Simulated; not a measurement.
# SnLi8O6, PBE: a self-consistent calculation at fixed positions

Program: an electronic-structure code (development build), plane waves with its own PAW datasets. The cell is strained, with displaced atoms. It was generated, and needn't be a real material.

## Input

Lengths are in Å, energies in eV and positions fractional. Keys for the starting density, mixing and convergence are left out.

```yaml
crystal:
  lattice:
    - [2.776073, 4.872523, -0.000391]
    - [-2.750215, 4.857593, 0.033291]
    - [-0.03999, -3.22568, 5.094929]
  atoms:
    - { symbol: Sn, position: [0.000564, 0.002096, 0.995345] }
    - { symbol: Li, position: [0.434109, 0.113121, 0.329623] }
    - { symbol: Li, position: [0.783178, 0.428698, 0.32715] }
    - { symbol: Li, position: [0.097613, 0.785917, 0.33193] }
    - { symbol: Li, position: [0.566718, 0.887495, 0.670073] }
    - { symbol: Li, position: [0.209025, 0.564997, 0.663106] }
    - { symbol: Li, position: [0.885059, 0.219765, 0.671603] }
    - { symbol: Li, position: [0.334716, 0.318504, 0.989427] }
    - { symbol: Li, position: [0.669746, 0.670125, 0.01044] }
    - { symbol: O, position: [0.389011, 0.77462, 0.240736] }
    - { symbol: O, position: [0.07503, 0.40442, 0.247217] }
    - { symbol: O, position: [0.77317, 0.08422, 0.256265] }
    - { symbol: O, position: [0.60705, 0.219801, 0.74266] }
    - { symbol: O, position: [0.922231, 0.60489, 0.749683] }
    - { symbol: O, position: [0.234073, 0.915089, 0.754342] }
kpoints:
  mp_grid: { grid: [4, 4, 4], shift: [0.5, 0.5, 0.5] }
magnetization:
  spin_polarized: false
scf:
  occupations: { method: fermi_dirac }
  lower_state_search: "off"
hamiltonian:
  pseudopotentials: { kind: paw }
  xc: pbe
basis:
  ecutwfc: 420
```

## Result

- Free energy: -11077.9726 eV per cell, -738.5315 eV per atom (its zero depends on the PAW datasets)
- Energy extrapolated to zero smearing: -11077.9726 eV per cell
- Valence electrons: 74
- k-points at the start of the run: 32
- Spin: not polarised

Electrons near each atom are the smooth valence density's integral over a sphere (radii in Å: Sn 1.40, Li 1.40, O 0.95). The spheres may overlap, only waves up to 11 Å⁻¹ are summed, and the values aren't ionic charges.

| Atom | Electrons |
|---|---|
| Sn 1 | 12.61 |
| Li 2 | 4.11 |
| Li 3 | 4.16 |
| Li 4 | 4.15 |
| Li 5 | 4.19 |
| Li 6 | 4.19 |
| Li 7 | 4.17 |
| Li 8 | 2.88 |
| Li 9 | 2.91 |
| O 10 | 5.69 |
| O 11 | 5.69 |
| O 12 | 5.70 |
| O 13 | 5.71 |
| O 14 | 5.70 |
| O 15 | 5.70 |

Long-wave Fourier components of the smooth valence density, as the integral over the cell of the density times exp(-iG·r), in electrons:

| h k l | d, Å | Re | Im |
|---|---|---|---|
| 0 0 1 | 5.106 | 8.90 | 0.27 |
| 1 1 -1 | 4.628 | 10.9 | -1.06 |
| 0 1 0 | 4.593 | 11.3 | 0.00 |
| 1 0 0 | 4.585 | 11.4 | 0.19 |
| 1 1 0 | 4.119 | 8.73 | 0.21 |
| 1 0 -1 | 4.090 | 8.60 | -0.62 |
| 0 1 -1 | 4.038 | 8.98 | -0.18 |
| 0 1 1 | 3.013 | 5.07 | 0.90 |
| 1 1 -2 | 2.999 | 5.35 | -0.88 |
| 1 0 1 | 2.987 | 5.03 | -0.73 |
| 2 1 -1 | 2.804 | -6.67 | -0.41 |
| 1 2 -1 | 2.791 | -6.34 | -0.01 |
| 1 -1 0 | 2.763 | -8.11 | -0.25 |
| 1 1 1 | 2.600 | 2.90 | -1.11 |

This state isn't known to be the ground state.
